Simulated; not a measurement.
# Pb2V2O8, r2SCAN with spin-orbit coupling: a self-consistent calculation at fixed positions

Program: an electronic-structure code (development build), plane waves with its own PAW datasets. The cell is a known structure type with other elements put in, then strained and with its atoms displaced. It was generated, and needn't be a real material.

## Input

Lengths are in Å, energies in eV and positions fractional. Keys for the starting density, mixing and convergence are left out.

```yaml
crystal:
  lattice:
    - [2.759456, 4.389171, -0.17724]
    - [2.766016, -4.393604, 0.062509]
    - [0.131607, 0.185825, -6.857191]
  atoms:
    - { symbol: Pb, position: [0.01027, 0.008403, 0.997756] }
    - { symbol: Pb, position: [0.995334, 0.983919, 0.49957] }
    - { symbol: V, position: [0.360655, 0.635254, 0.750211] }
    - { symbol: V, position: [0.648658, 0.361118, 0.244921] }
    - { symbol: O, position: [0.734999, 0.777638, 0.750441] }
    - { symbol: O, position: [0.255658, 0.211205, 0.245404] }
    - { symbol: O, position: [0.751168, 0.731053, 0.259687] }
    - { symbol: O, position: [0.225033, 0.246624, 0.751988] }
    - { symbol: O, position: [0.766147, 0.254227, 0.045151] }
    - { symbol: O, position: [0.245726, 0.746728, 0.543148] }
    - { symbol: O, position: [0.255545, 0.741547, 0.959134] }
    - { symbol: O, position: [0.746969, 0.225671, 0.451079] }
kpoints:
  mp_grid: { grid: [4, 4, 3], shift: [0.5, 0.0, 0.5] }
magnetization:
  noncollinear: true
  spin_orbit: true
scf:
  occupations: { method: fermi_dirac }
hamiltonian:
  pseudopotentials: { kind: paw_fr }
  xc: r2scan
basis:
  ecutwfc: 500
```

## Result

- Free energy: -34155.2953 eV per cell, -2846.2746 eV per atom (its zero depends on the PAW datasets)
- Energy extrapolated to zero smearing: -34155.2551 eV per cell
- Valence electrons: 102
- k-points at the start of the run: 24
- Spin: spinor wavefunctions, with every site's spin moment under 0.01 μB

Electrons near each atom are the smooth valence density's integral over a sphere (radii in Å: Pb 1.40, V 1.40, O 0.95). The spheres may overlap, only waves up to 11 Å⁻¹ are summed, and the values aren't ionic charges.

| Atom | Electrons |
|---|---|
| Pb 1 | 12.23 |
| Pb 2 | 12.18 |
| V 3 | 14.27 |
| V 4 | 14.27 |
| O 5 | 5.79 |
| O 6 | 5.75 |
| O 7 | 5.75 |
| O 8 | 5.77 |
| O 9 | 5.78 |
| O 10 | 5.66 |
| O 11 | 5.73 |
| O 12 | 5.65 |

Long-wave Fourier components of the smooth valence density, as its integral over the cell times exp(-iG·r), in electrons:

| h k l | d, Å | Re | Im |
|---|---|---|---|
| 0 0 1 | 6.845 | 0.32 | -0.21 |
| 0 1 0 | 4.680 | 9.10 | 0.44 |
| 1 0 0 | 4.667 | 8.39 | 0.02 |
| 1 -1 0 | 4.386 | 15.3 | 0.86 |
| 1 0 1 | 3.974 | 20.8 | -1.14 |
| 0 1 1 | 3.872 | -20.8 | -2.17 |
| 0 1 -1 | 3.855 | 18.6 | -2.16 |
| 1 -1 1 | 3.788 | -22.2 | 1.59 |
| 1 0 -1 | 3.748 | -20.0 | -1.12 |
| 1 -1 -1 | 3.605 | 21.4 | -0.69 |
| 0 0 2 | 3.423 | -4.01 | 0.27 |
| 1 0 2 | 2.846 | 23.4 | -0.70 |
| 1 -1 2 | 2.773 | -15.3 | 1.02 |
| 0 1 2 | 2.769 | 21.7 | 1.53 |

This state isn't known to be the ground state.
